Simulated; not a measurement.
# Zn2Se2N4H8, r2SCAN: a self-consistent calculation at fixed positions

Program: an electronic-structure code (development build), plane waves with its own PAW datasets. The cell is a known structure type with other elements put in, then strained and with its atoms displaced. It was generated, and needn't be a real material.

## Input

Lengths are in Å, energies in eV and positions fractional. Keys for the starting density, mixing and convergence are left out.

```yaml
crystal:
  lattice:
    - [4.051619, -0.027236, 0.048624]
    - [-0.044547, 6.865346, -0.030504]
    - [-1.004515, -0.024558, 6.966042]
  atoms:
    - { symbol: Zn, position: [0.742282, 0.959317, 0.544044] }
    - { symbol: Zn, position: [0.248235, 0.452351, 0.444953] }
    - { symbol: Se, position: [0.770079, 0.335415, 0.620922] }
    - { symbol: Se, position: [0.222424, 0.830982, 0.375565] }
    - { symbol: "N", position: [0.826049, 0.843635, 0.812781] }
    - { symbol: "N", position: [0.173645, 0.335137, 0.174005] }
    - { symbol: H, position: [0.823694, 0.696709, 0.800472] }
    - { symbol: H, position: [0.177664, 0.20824, 0.197445] }
    - { symbol: H, position: [0.062247, 0.862633, 0.87973] }
    - { symbol: H, position: [0.951482, 0.366966, 0.114601] }
    - { symbol: "N", position: [0.620115, 0.901874, 0.933108] }
    - { symbol: "N", position: [0.390285, 0.4004, 0.066658] }
    - { symbol: H, position: [0.582572, 0.03229, 0.902794] }
    - { symbol: H, position: [0.40844, 0.553214, 0.07919] }
    - { symbol: H, position: [0.760216, 0.876935, 0.050971] }
    - { symbol: H, position: [0.237472, 0.378091, 0.929506] }
kpoints:
  mp_grid: { grid: [5, 3, 3], shift: [0.0, 0.0, 0.5] }
magnetization:
  spin_polarized: false
scf:
  occupations: { method: fermi_dirac }
  lower_state_search: "off"
hamiltonian:
  pseudopotentials: { kind: paw }
  xc: r2scan
basis:
  ecutwfc: 500
```

## Result

- Free energy: -19276.6478 eV per cell, -1204.7905 eV per atom (its zero depends on the PAW datasets)
- Energy extrapolated to zero smearing: -19276.6478 eV per cell
- Valence electrons: 84
- k-points at the start of the run: 23
- Spin: not polarised

Electrons near each atom are the smooth valence density's integral over a sphere (radii in Å: Zn 1.40, Se 1.40, N 1.02, H 0.66). The spheres may overlap, only waves up to 11 Å⁻¹ are summed, and the values aren't ionic charges.

| Atom | Electrons |
|---|---|
| Zn 1 | 11.29 |
| Zn 2 | 11.27 |
| Se 3 | 15.08 |
| Se 4 | 15.07 |
| N 5 | 5.80 |
| N 6 | 6.01 |
| H 7 | 0.98 |
| H 8 | 1.25 |
| H 9 | 0.98 |
| H 10 | 1.07 |
| N 11 | 5.89 |
| N 12 | 5.69 |
| H 13 | 1.15 |
| H 14 | 0.91 |
| H 15 | 1.09 |
| H 16 | 0.87 |

Long-wave Fourier components of the smooth valence density, as its integral over the cell times exp(-iG·r), in electrons:

| h k l | d, Å | Re | Im |
|---|---|---|---|
| 0 0 1 | 6.977 | -25.0 | -0.58 |
| 0 1 0 | 6.865 | -0.04 | -0.30 |
| 0 1 -1 | 4.915 | -4.73 | -3.97 |
| 0 1 1 | 4.872 | 4.55 | 4.22 |
| 1 0 0 | 4.017 | 1.84 | 0.20 |
| 1 0 -1 | 3.697 | 25.5 | -0.03 |
| 0 0 2 | 3.489 | 16.2 | 0.81 |
| 1 -1 0 | 3.489 | -5.92 | 13.7 |
| 1 1 0 | 3.446 | 5.50 | 14.3 |
| 0 2 0 | 3.432 | 2.38 | 45.2 |
| 1 0 1 | 3.299 | -35.4 | -1.03 |
| 1 -1 -1 | 3.266 | 14.6 | -0.07 |
| 1 1 -1 | 3.243 | -14.5 | -0.71 |
| 0 1 -2 | 3.121 | 25.0 | -10.3 |

This state isn't known to be the ground state.
